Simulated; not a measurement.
# Ba2CoClO2, a composed functional: a self-consistent calculation at fixed positions

Program: an electronic-structure code (development build), plane waves with its own PAW datasets. The cell is a known structure type with other elements put in, at an estimated volume. It was generated, and needn't be a real material.

## Input

Lengths are in Å, energies in eV and positions fractional. Keys for the starting density, mixing and convergence are left out.

```yaml
crystal:
  lattice:
    - [2.1310051, 3.69100758, 0.0]
    - [-2.1310051, 3.69100758, 0.0]
    - [0.0, -2.46067105, 9.51888684]
  atoms:
    - { symbol: Ba, position: [0.255, 0.255, 0.765] }
    - { symbol: Ba, position: [0.745, 0.745, 0.235] }
    - { symbol: Co, position: [0.5, 0.5, 0.5] }
    - { symbol: Cl, position: [0.0, 0.0, 0.0] }
    - { symbol: O, position: [0.437, 0.437, 0.311] }
    - { symbol: O, position: [0.563, 0.563, 0.689] }
kpoints:
  mp_grid: { grid: [5, 5, 2], shift: [0.5, 0.5, 0.5] }
magnetization:
  spin_polarized: false
scf:
  occupations: { method: fermi_dirac }
  lower_state_search: "off"
hamiltonian:
  pseudopotentials: { kind: paw }
  xc: { exchange: { b88: 0.77, pbe: 0.23 }, correlation: lda }
basis:
  ecutwfc: 420
```

## Result

- Free energy: -19485.9528 eV per cell, -3247.6588 eV per atom (its zero depends on the PAW datasets)
- Energy extrapolated to zero smearing: -19485.7889 eV per cell
- Valence electrons: 56
- k-points at the start of the run: 15
- Spin: not polarised

Electrons near each atom are the smooth valence density's integral over a sphere (radii in Å: Ba 1.40, Co 1.39, Cl 1.28, O 0.95). The spheres may overlap, only waves up to 11 Å⁻¹ are summed, and the values aren't ionic charges.

| Atom | Electrons |
|---|---|
| Ba 1 | 7.42 |
| Ba 2 | 7.42 |
| Co 3 | 17.12 |
| Cl 4 | 6.28 |
| O 5 | 5.70 |
| O 6 | 5.70 |

Long-wave Fourier components of the smooth valence density, as its integral over the cell times exp(-iG·r), in electrons:

| h k l | d, Å | Re | Im |
|---|---|---|---|
| 0 0 1 | 9.519 | -12.7 | 0.00 |
| 0 0 2 | 4.759 | 0.23 | 0.00 |
| 1 0 0 | 3.661 | -18.9 | 0.00 |
| 1 1 -1 | 3.661 | -18.9 | 0.00 |
| 0 1 0 | 3.661 | -18.9 | 0.00 |
| 1 0 -1 | 3.574 | 15.9 | 0.00 |
| 0 1 -1 | 3.574 | 15.9 | 0.00 |
| 1 1 0 | 3.574 | 15.9 | 0.00 |
| 1 0 1 | 3.279 | 25.0 | 0.00 |
| 0 1 1 | 3.279 | 25.0 | 0.00 |
| 1 1 -2 | 3.279 | 25.0 | 0.00 |
| 0 0 3 | 3.173 | -2.80 | 0.00 |
| 1 0 -2 | 3.100 | -6.38 | 0.00 |
| 0 1 -2 | 3.100 | -6.38 | 0.00 |

This state isn't known to be the ground state.
